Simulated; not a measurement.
# Mn2Tb2Li2, PBE +U: a self-consistent calculation at fixed positions

Program: an electronic-structure code (development build), plane waves with its own PAW datasets. The cell is a known structure type with other elements put in, at an estimated volume. It was generated, and needn't be a real material.

## Input

Lengths are in Å, energies in eV and positions fractional. Keys for the starting density, mixing and convergence are left out.

```yaml
crystal:
  lattice:
    - [4.47452103, 0.0, 0.0]
    - [0.0, 4.47452103, 0.0]
    - [0.0, 0.0, 6.44924287]
  atoms:
    - { symbol: Mn, position: [0.0, 0.0, 0.0], spin: 4.5 }
    - { symbol: Mn, position: [0.5, 0.5, 0.0], spin: 4.5 }
    - { symbol: Tb, position: [0.0, 0.5, 0.7638], spin: 6.0 }
    - { symbol: Tb, position: [0.5, 0.0, 0.2362], spin: 6.0 }
    - { symbol: Li, position: [0.0, 0.0, 0.5] }
    - { symbol: Li, position: [0.5, 0.5, 0.5] }
kpoints:
  mp_grid: { grid: [4, 4, 3], shift: [0.0, 0.0, 0.0] }
magnetization:
  spin_polarized: true
scf:
  occupations: { method: gaussian, width: 0.0159 }
hamiltonian:
  pseudopotentials: { kind: paw }
  xc: pbe
  hubbard:
    projectors: atomic
    sites:
      - { species: Mn, l: d, u_eff: 3.51 }
      - { species: Tb, l: f, u_eff: 3.53 }
basis:
  ecutwfc: 420
```

## Result

- Free energy: -28084.9435 eV per cell, -4680.8239 eV per atom (its zero depends on the PAW datasets)
- Energy extrapolated to zero smearing: -28084.9432 eV per cell
- Valence electrons: 74
- k-points at the start of the run: 12
- Spin: collinear
- Total spin moment of the cell: about 5.9 μB

Electrons near each atom are the smooth valence density's integral over a sphere (radii in Å: Mn 1.40, Tb 1.40, Li 1.40). The spheres may overlap, only waves up to 11 Å⁻¹ are summed, and the values aren't ionic charges. The spin moments are the program's own, from other spheres that don't overlap.

| Atom | Electrons | Spin moment, μB |
|---|---|---|
| Mn 1 | 14.28 | -3.80 |
| Mn 2 | 14.28 | -3.80 |
| Tb 3 | 16.96 | 6.24 |
| Tb 4 | 16.96 | 6.24 |
| Li 5 | 2.79 | 0.14 |
| Li 6 | 2.79 | 0.14 |

Long-wave Fourier components of the smooth valence density, as its integral over the cell times exp(-iG·r), in electrons:

| h k l | d, Å | Re | Im |
|---|---|---|---|
| 0 0 1 | 6.449 | 25.1 | 0.00 |
| 0 1 1 | 3.676 | 0.00 | -26.1 |
| 0 1 -1 | 3.676 | 0.00 | 26.1 |
| 1 0 1 | 3.676 | 0.00 | 26.1 |
| 1 0 -1 | 3.676 | 0.00 | -26.1 |
| 0 0 2 | 3.225 | 1.44 | 0.00 |
| 1 1 0 | 3.164 | 1.16 | 0.00 |
| 1 -1 0 | 3.164 | 1.16 | 0.00 |
| 1 1 1 | 2.841 | 14.5 | 0.00 |
| 1 1 -1 | 2.841 | 14.5 | 0.00 |
| 1 -1 1 | 2.841 | 14.5 | 0.00 |
| 1 -1 -1 | 2.841 | 14.5 | 0.00 |
| 0 1 2 | 2.616 | 0.00 | -3.59 |
| 0 1 -2 | 2.616 | 0.00 | 3.59 |

This state isn't known to be the ground state. An open f shell has many self-consistent states, and a run often ends in a higher one.
